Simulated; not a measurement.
# Cr2O4, PBE +U: a self-consistent calculation at fixed positions

Program: an electronic-structure code (development build), plane waves with its own PAW datasets. The cell is a known structure type with other elements put in, at an estimated volume. It was generated, and needn't be a real material.

## Input

Lengths are in Å, energies in eV and positions fractional. Keys for the starting density, mixing and convergence are left out.

```yaml
crystal:
  lattice:
    - [4.45668622, 0.0, 0.0]
    - [0.0, 4.45668622, 0.0]
    - [0.0, 0.0, 2.92961016]
  atoms:
    - { symbol: Cr, position: [0.0, 0.0, 0.0], spin: 2.0 }
    - { symbol: Cr, position: [0.5, 0.5, 0.5], spin: 2.0 }
    - { symbol: O, position: [0.304, 0.304, 0.0] }
    - { symbol: O, position: [0.696, 0.696, 0.0] }
    - { symbol: O, position: [0.804, 0.196, 0.5] }
    - { symbol: O, position: [0.196, 0.804, 0.5] }
kpoints:
  mp_grid: { grid: [4, 4, 6], shift: [0.0, 0.0, 0.5] }
magnetization:
  spin_polarized: true
scf:
  occupations: { method: gaussian, width: 0.0402 }
hamiltonian:
  pseudopotentials: { kind: paw }
  xc: pbe
  hubbard:
    projectors: all-electron-ortho-atomic
    sites: [{ species: Cr, l: d, u_eff: 2.9 }]
basis:
  ecutwfc: 420
```

## Result

- Free energy: -9021.9913 eV per cell, -1503.6652 eV per atom (its zero depends on the PAW datasets)
- Energy extrapolated to zero smearing: -9021.9909 eV per cell
- Valence electrons: 52
- k-points at the start of the run: 18
- Spin: collinear
- Total spin moment of the cell: about 4.0 μB

Electrons near each atom are the smooth valence density's integral over a sphere (radii in Å: Cr 1.40, O 0.95). The spheres may overlap, only waves up to 11 Å⁻¹ are summed, and the values aren't ionic charges. The spin moments are the program's own, from other spheres that don't overlap.

| Atom | Electrons | Spin moment, μB |
|---|---|---|
| Cr 1 | 14.57 | 1.98 |
| Cr 2 | 14.57 | 1.98 |
| O 3 | 5.73 | -0.21 |
| O 4 | 5.73 | -0.21 |
| O 5 | 5.73 | -0.21 |
| O 6 | 5.73 | -0.21 |

Long-wave Fourier components of the smooth valence density, as its integral over the cell times exp(-iG·r), in electrons:

| h k l | d, Å | Re | Im |
|---|---|---|---|
| 1 1 0 | 3.151 | 21.0 | 0.00 |
| 1 -1 0 | 3.151 | 21.0 | 0.00 |
| 0 1 1 | 2.448 | 10.8 | 0.00 |
| 0 1 -1 | 2.448 | 10.8 | 0.00 |
| 1 0 1 | 2.448 | 10.8 | 0.00 |
| 1 0 -1 | 2.448 | 10.8 | 0.00 |
| 0 2 0 | 2.228 | 3.95 | 0.00 |
| 2 0 0 | 2.228 | 3.95 | 0.00 |
| 1 1 1 | 2.146 | -11.7 | 0.00 |
| 1 1 -1 | 2.146 | -11.7 | 0.00 |
| 1 -1 1 | 2.146 | 11.7 | 0.00 |
| 1 -1 -1 | 2.146 | 11.7 | 0.00 |
| 1 2 0 | 1.993 | 7.16 | 0.00 |
| 1 -2 0 | 1.993 | -7.16 | 0.00 |

This state isn't known to be the ground state.
